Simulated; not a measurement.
# Cl2Ag5S4P, LDA: a self-consistent calculation at fixed positions

Program: an electronic-structure code (development build), plane waves with its own PAW datasets. The cell is a slab in vacuum. It was generated, and needn't be a real material.

## Input

Lengths are in Å, energies in eV and positions fractional. Keys for the starting density, mixing and convergence are left out.

```yaml
crystal:
  lattice:
    - [7.188912, 0.0, 0.0]
    - [-0.045719, 6.030672, 0.0]
    - [0.0, 0.0, 21.60811759]
  atoms:
    - { symbol: Cl, position: [0.508065, 0.684047, 0.57651053] }
    - { symbol: Cl, position: [0.497169, 0.171087, 0.49857285] }
    - { symbol: Ag, position: [0.781433, 0.948142, 0.505846] }
    - { symbol: Ag, position: [0.227143, 0.456842, 0.57081964] }
    - { symbol: Ag, position: [0.24034, 0.920084, 0.51110698] }
    - { symbol: Ag, position: [0.776396, 0.423633, 0.56689393] }
    - { symbol: S, position: [0.020645, 0.323324, 0.48162577] }
    - { symbol: S, position: [0.991321, 0.835127, 0.59466812] }
    - { symbol: Ag, position: [0.496641, 0.458617, 0.41026832] }
    - { symbol: S, position: [0.756647, 0.717985, 0.41215657] }
    - { symbol: S, position: [0.219742, 0.729847, 0.42429366] }
    - { symbol: P, position: [0.989029, 0.537871, 0.40533188] }
kpoints:
  mp_grid: { grid: [3, 3, 1], shift: [0.5, 0.5, 0.0] }
magnetization:
  spin_polarized: false
scf:
  occupations: { method: fermi_dirac }
hamiltonian:
  pseudopotentials: { kind: paw }
  xc: lda
basis:
  ecutwfc: 420
efield:
  axis: 3
  dipole_correction: true
```

## Result

- Free energy: -43581.0274 eV per cell, -3631.7523 eV per atom (its zero depends on the PAW datasets)
- Energy extrapolated to zero smearing: -43580.9440 eV per cell
- Valence electrons: 138
- k-points at the start of the run: 5
- Spin: not polarised

Electrons near each atom are the smooth valence density's integral over a sphere (radii in Å: Cl 1.28, Ag 1.40, S 1.32, P 1.39). The spheres may overlap, only waves up to 11 Å⁻¹ are summed, and the values aren't ionic charges.

| Atom | Electrons |
|---|---|
| Cl 1 | 6.20 |
| Cl 2 | 6.25 |
| Ag 3 | 18.05 |
| Ag 4 | 17.93 |
| Ag 5 | 18.22 |
| Ag 6 | 17.88 |
| S 7 | 5.35 |
| S 8 | 5.03 |
| Ag 9 | 17.97 |
| S 10 | 5.50 |
| S 11 | 5.56 |
| P 12 | 5.12 |

Long-wave Fourier components of the smooth valence density, as its integral over the cell times exp(-iG·r), in electrons:

| h k l | d, Å | Re | Im |
|---|---|---|---|
| 0 0 1 | 21.608 | -126 | 4.97 |
| 0 0 2 | 10.804 | 93.5 | -10.6 |
| 0 0 3 | 7.203 | -52.1 | 16.9 |
| 1 0 0 | 7.189 | -4.31 | -0.54 |
| 1 0 1 | 6.821 | 4.16 | 8.96 |
| 1 0 -1 | 6.821 | 2.29 | -7.77 |
| 0 1 0 | 6.031 | -21.2 | 7.72 |
| 1 0 2 | 5.985 | -1.63 | -14.5 |
| 1 0 -2 | 5.985 | 1.18 | 13.2 |
| 0 1 1 | 5.809 | 16.8 | -6.02 |
| 0 1 -1 | 5.809 | 13.3 | -7.10 |
| 0 0 4 | 5.402 | 14.2 | -22.4 |
| 0 1 2 | 5.266 | -1.79 | 4.35 |
| 0 1 -2 | 5.266 | 4.66 | 3.36 |

This state isn't known to be the ground state.
